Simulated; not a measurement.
# H8Yb4, PBE: a self-consistent calculation at fixed positions

Program: an electronic-structure code (development build), plane waves with its own PAW datasets. The cell is strained, with displaced atoms. It was generated, and needn't be a real material.

## Input

Lengths are in Å, energies in eV and positions fractional. Keys for the starting density, mixing and convergence are left out.

```yaml
crystal:
  lattice:
    - [-2.64285, -0.049521, 2.520048]
    - [2.656472, -5.214527, 2.632712]
    - [2.764358, 5.223371, 2.542515]
  atoms:
    - { symbol: H, position: [0.02399, 0.122869, 0.381312] }
    - { symbol: H, position: [0.983642, 0.619696, 0.867755] }
    - { symbol: H, position: [0.513724, 0.120638, 0.872337] }
    - { symbol: H, position: [0.498384, 0.623578, 0.370669] }
    - { symbol: H, position: [0.99984, 0.372837, 0.121219] }
    - { symbol: H, position: [0.981248, 0.888096, 0.62605] }
    - { symbol: H, position: [0.515832, 0.37588, 0.629571] }
    - { symbol: H, position: [0.483226, 0.881251, 0.119795] }
    - { symbol: Yb, position: [0.968936, 0.992173, 0.993535] }
    - { symbol: Yb, position: [0.962655, 0.483459, 0.497381] }
    - { symbol: Yb, position: [0.508081, 0.004109, 0.491818] }
    - { symbol: Yb, position: [0.490914, 0.495427, 0.983618] }
kpoints:
  mp_grid: { grid: [5, 3, 3], shift: [0.0, 0.0, 0.0] }
magnetization:
  spin_polarized: false
scf:
  occupations: { method: fermi_dirac }
  lower_state_search: "off"
hamiltonian:
  pseudopotentials: { kind: paw }
  xc: pbe
basis:
  ecutwfc: 420
```

## Result

- Free energy: -55313.7331 eV per cell, -4609.4778 eV per atom (its zero depends on the PAW datasets)
- Energy extrapolated to zero smearing: -55313.5119 eV per cell
- Valence electrons: 104
- k-points at the start of the run: 23
- Spin: not polarised

Electrons near each atom are the smooth valence density's integral over a sphere (radii in Å: H 0.66, Yb 1.40). The spheres may overlap, only waves up to 11 Å⁻¹ are summed, and the values aren't ionic charges.

| Atom | Electrons |
|---|---|
| H 1 | 0.70 |
| H 2 | 0.69 |
| H 3 | 0.69 |
| H 4 | 0.67 |
| H 5 | 0.68 |
| H 6 | 0.68 |
| H 7 | 0.71 |
| H 8 | 0.69 |
| Yb 9 | 22.08 |
| Yb 10 | 22.07 |
| Yb 11 | 22.08 |
| Yb 12 | 22.07 |

Long-wave Fourier components of the smooth valence density, as its integral over the cell times exp(-iG·r), in electrons:

| h k l | d, Å | Re | Im |
|---|---|---|---|
| 0 0 1 | 6.087 | -0.09 | 1.74 |
| 0 1 0 | 6.079 | 0.18 | -2.44 |
| 0 1 -1 | 5.218 | -0.05 | 5.08 |
| 0 1 1 | 3.743 | -0.03 | 1.01 |
| 1 0 0 | 3.647 | -0.80 | 7.79 |
| 1 0 -1 | 3.205 | 0.46 | -2.06 |
| 1 -1 0 | 3.159 | 0.01 | 1.08 |
| 0 1 -2 | 3.156 | 0.38 | -0.93 |
| 0 2 -1 | 3.153 | 0.34 | -1.29 |
| 1 1 0 | 3.097 | 0.42 | 1.01 |
| 1 0 1 | 3.057 | -0.19 | -2.83 |
| 0 0 2 | 3.043 | 65.8 | 6.97 |
| 0 2 0 | 3.039 | 66.2 | 5.12 |
| 1 1 -1 | 3.027 | 64.9 | 6.17 |

This state isn't known to be the ground state.
